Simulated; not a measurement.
# Ru4La2, PBE: a self-consistent calculation at fixed positions

Program: an electronic-structure code (development build), plane waves with its own PAW datasets. The cell matches entry 1523459 of the Crystallography Open Database, at 1.014 times its volume per atom.

## Input

Lengths are in Å, energies in eV and positions fractional. Keys for the starting density, mixing and convergence are left out.

```yaml
crystal:
  lattice:
    - [0.0, 3.873281, 3.873281]
    - [3.873281, 0.0, 3.873281]
    - [3.873281, 3.873281, 0.0]
  atoms:
    - { symbol: Ru, position: [0.625, 0.625, 0.625] }
    - { symbol: Ru, position: [0.125, 0.625, 0.625] }
    - { symbol: Ru, position: [0.625, 0.625, 0.125] }
    - { symbol: Ru, position: [0.625, 0.125, 0.625] }
    - { symbol: La, position: [0.0, 0.0, 0.0] }
    - { symbol: La, position: [0.25, 0.25, 0.25] }
kpoints:
  mp_grid: { grid: [4, 4, 4], shift: [0.0, 0.0, 0.0] }
magnetization:
  spin_polarized: false
scf:
  occupations: { method: gaussian, width: 0.0867 }
  lower_state_search: "off"
hamiltonian:
  pseudopotentials: { kind: paw }
  xc: pbe
basis:
  ecutwfc: 420
```

## Result

- Free energy: -36015.3676 eV per cell, -6002.5613 eV per atom (its zero depends on the PAW datasets)
- Energy extrapolated to zero smearing: -36015.3429 eV per cell
- Valence electrons: 86
- k-points at the start of the run: 8
- Spin: not polarised

Electrons near each atom are the smooth valence density's integral over a sphere (radii in Å: Ru 1.40, La 1.40). The spheres may overlap, only waves up to 11 Å⁻¹ are summed, and the values aren't ionic charges.

| Atom | Electrons |
|---|---|
| Ru 1 | 15.14 |
| Ru 2 | 15.14 |
| Ru 3 | 15.14 |
| Ru 4 | 15.14 |
| La 5 | 8.38 |
| La 6 | 8.38 |

Long-wave Fourier components of the smooth valence density, as its integral over the cell times exp(-iG·r), in electrons:

| h k l | d, Å | Re | Im |
|---|---|---|---|
| 0 1 0 | 4.473 | -11.1 | 11.1 |
| 1 0 0 | 4.473 | -11.1 | 11.1 |
| 1 1 1 | 4.473 | -11.1 | -11.1 |
| 0 0 1 | 4.473 | -11.1 | 11.1 |
| 0 1 -1 | 2.739 | 6.58 | 0.00 |
| 1 0 -1 | 2.739 | 6.58 | 0.00 |
| 1 1 2 | 2.739 | 6.58 | 0.00 |
| 1 2 1 | 2.739 | 6.58 | 0.00 |
| 1 -1 0 | 2.739 | 6.58 | 0.00 |
| 2 1 1 | 2.739 | 6.58 | 0.00 |
| 0 1 2 | 2.336 | 12.7 | 12.7 |
| 0 2 1 | 2.336 | 12.7 | 12.7 |
| 1 0 2 | 2.336 | 12.7 | 12.7 |
| 1 2 2 | 2.336 | 12.7 | -12.7 |

This state isn't known to be the ground state.
